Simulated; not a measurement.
# RuGeS4Li2, PBE: a self-consistent calculation at fixed positions

Program: an electronic-structure code (development build), plane waves with its own PAW datasets. The cell is a known structure type with other elements put in, then strained and with its atoms displaced. It was generated, and needn't be a real material.

## Input

Lengths are in Å, energies in eV and positions fractional. Keys for the starting density, mixing and convergence are left out.

```yaml
crystal:
  lattice:
    - [-3.128227, 3.275825, 3.724176]
    - [3.205275, -3.007212, 3.561268]
    - [3.236597, 3.115582, -3.495747]
  atoms:
    - { symbol: Ru, position: [0.996261, 0.002025, 0.00206] }
    - { symbol: Ge, position: [0.508415, 0.495636, 0.997372] }
    - { symbol: S, position: [0.492131, 0.475723, 0.617978] }
    - { symbol: S, position: [0.534213, 0.145574, 2.0e-06] }
    - { symbol: S, position: [0.852519, 0.854574, 0.393443] }
    - { symbol: S, position: [0.130956, 0.520335, 0.977616] }
    - { symbol: Li, position: [0.739739, 0.246698, 0.48836] }
    - { symbol: Li, position: [0.244672, 0.742882, 0.496024] }
kpoints:
  mp_grid: { grid: [4, 4, 4], shift: [0.0, 0.0, 0.5] }
magnetization:
  spin_polarized: false
scf:
  occupations: { method: fermi_dirac }
  lower_state_search: "off"
hamiltonian:
  pseudopotentials: { kind: paw }
  xc: pbe
basis:
  ecutwfc: 420
```

## Result

- Free energy: -14192.4473 eV per cell, -1774.0559 eV per atom (its zero depends on the PAW datasets)
- Energy extrapolated to zero smearing: -14192.3508 eV per cell
- Valence electrons: 60
- k-points at the start of the run: 32
- Spin: not polarised

Electrons near each atom are the smooth valence density's integral over a sphere (radii in Å: Ru 1.40, Ge 1.40, S 1.32, Li 1.40). The spheres may overlap, only waves up to 11 Å⁻¹ are summed, and the values aren't ionic charges.

| Atom | Electrons |
|---|---|
| Ru 1 | 14.45 |
| Ge 2 | 13.86 |
| S 3 | 5.46 |
| S 4 | 5.52 |
| S 5 | 5.33 |
| S 6 | 5.32 |
| Li 7 | 3.05 |
| Li 8 | 2.83 |

Long-wave Fourier components of the smooth valence density, as its integral over the cell times exp(-iG·r), in electrons:

| h k l | d, Å | Re | Im |
|---|---|---|---|
| 1 0 0 | 4.975 | -1.94 | 1.98 |
| 0 1 0 | 4.866 | -2.21 | -0.63 |
| 1 0 -1 | 4.775 | -1.77 | 0.62 |
| 0 1 -1 | 4.631 | -1.69 | -0.06 |
| 0 0 1 | 4.606 | 21.6 | 0.64 |
| 1 -1 0 | 4.458 | 21.2 | -0.93 |
| 1 1 -1 | 3.635 | 11.1 | -0.10 |
| 1 -1 -1 | 3.219 | 15.0 | -0.32 |
| 1 -1 1 | 3.188 | 14.9 | -0.14 |
| 1 1 0 | 2.949 | 22.0 | 7.63 |
| 2 0 -1 | 2.870 | 21.4 | -7.90 |
| 0 2 -1 | 2.767 | 21.2 | -6.82 |
| 1 1 -2 | 2.767 | 21.7 | 7.28 |
| 1 0 1 | 2.760 | 1.19 | -4.30 |

This state isn't known to be the ground state.
